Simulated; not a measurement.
# CeIr2Si2, PBE: a self-consistent calculation at fixed positions

Program: an electronic-structure code (development build), plane waves with its own PAW datasets. The cell is strained, with displaced atoms. It was generated, and needn't be a real material.

## Input

Lengths are in Å, energies in eV and positions fractional. Keys for the starting density, mixing and convergence are left out.

```yaml
crystal:
  lattice:
    - [-0.044012, 4.065863, -0.059633]
    - [4.011001, -0.044012, 0.113136]
    - [1.842778, 2.085096, -4.937526]
  atoms:
    - { symbol: Ce, position: [0.995228, 0.99408, 0.005869] }
    - { symbol: Ir, position: [0.697837, 0.245833, 0.531182] }
    - { symbol: Ir, position: [0.239944, 0.762943, 0.524186] }
    - { symbol: Si, position: [0.380555, 0.440987, 0.244745] }
    - { symbol: Si, position: [0.595044, 0.638867, 0.776707] }
kpoints:
  mp_grid: { grid: [5, 5, 4], shift: [0.0, 0.0, 0.5] }
magnetization:
  spin_polarized: false
scf:
  occupations: { method: fermi_dirac }
  lower_state_search: "off"
hamiltonian:
  pseudopotentials: { kind: paw }
  xc: pbe
basis:
  ecutwfc: 420
```

## Result

- Free energy: -31722.1824 eV per cell, -6344.4365 eV per atom (its zero depends on the PAW datasets)
- Energy extrapolated to zero smearing: -31722.1066 eV per cell
- Valence electrons: 54
- k-points at the start of the run: 50
- Spin: not polarised

Electrons near each atom are the smooth valence density's integral over a sphere (radii in Å: Ce 1.40, Ir 1.40, Si 1.40). The spheres may overlap, only waves up to 11 Å⁻¹ are summed, and the values aren't ionic charges.

| Atom | Electrons |
|---|---|
| Ce 1 | 9.46 |
| Ir 2 | 16.33 |
| Ir 3 | 16.37 |
| Si 4 | 4.08 |
| Si 5 | 4.32 |

Long-wave Fourier components of the smooth valence density, as its integral over the cell times exp(-iG·r), in electrons:

| h k l | d, Å | Re | Im |
|---|---|---|---|
| 0 0 1 | 4.957 | -18.5 | 4.47 |
| 1 0 1 | 3.799 | 6.52 | -0.01 |
| 0 1 0 | 3.788 | 4.80 | 0.98 |
| 1 0 0 | 3.723 | 0.39 | -0.64 |
| 0 1 1 | 3.644 | 3.25 | 0.89 |
| 1 -1 0 | 2.882 | -12.6 | -3.62 |
| 1 1 1 | 2.824 | -12.7 | -0.24 |
| 0 1 -1 | 2.622 | 2.84 | -0.05 |
| 1 0 2 | 2.601 | 2.80 | 0.02 |
| 1 -1 1 | 2.560 | 20.1 | 0.71 |
| 1 0 -1 | 2.529 | 6.15 | 1.22 |
| 0 1 2 | 2.482 | 3.81 | -0.42 |
| 0 0 2 | 2.478 | 16.8 | -5.50 |
| 1 1 0 | 2.475 | 18.7 | 2.77 |

This state isn't known to be the ground state.
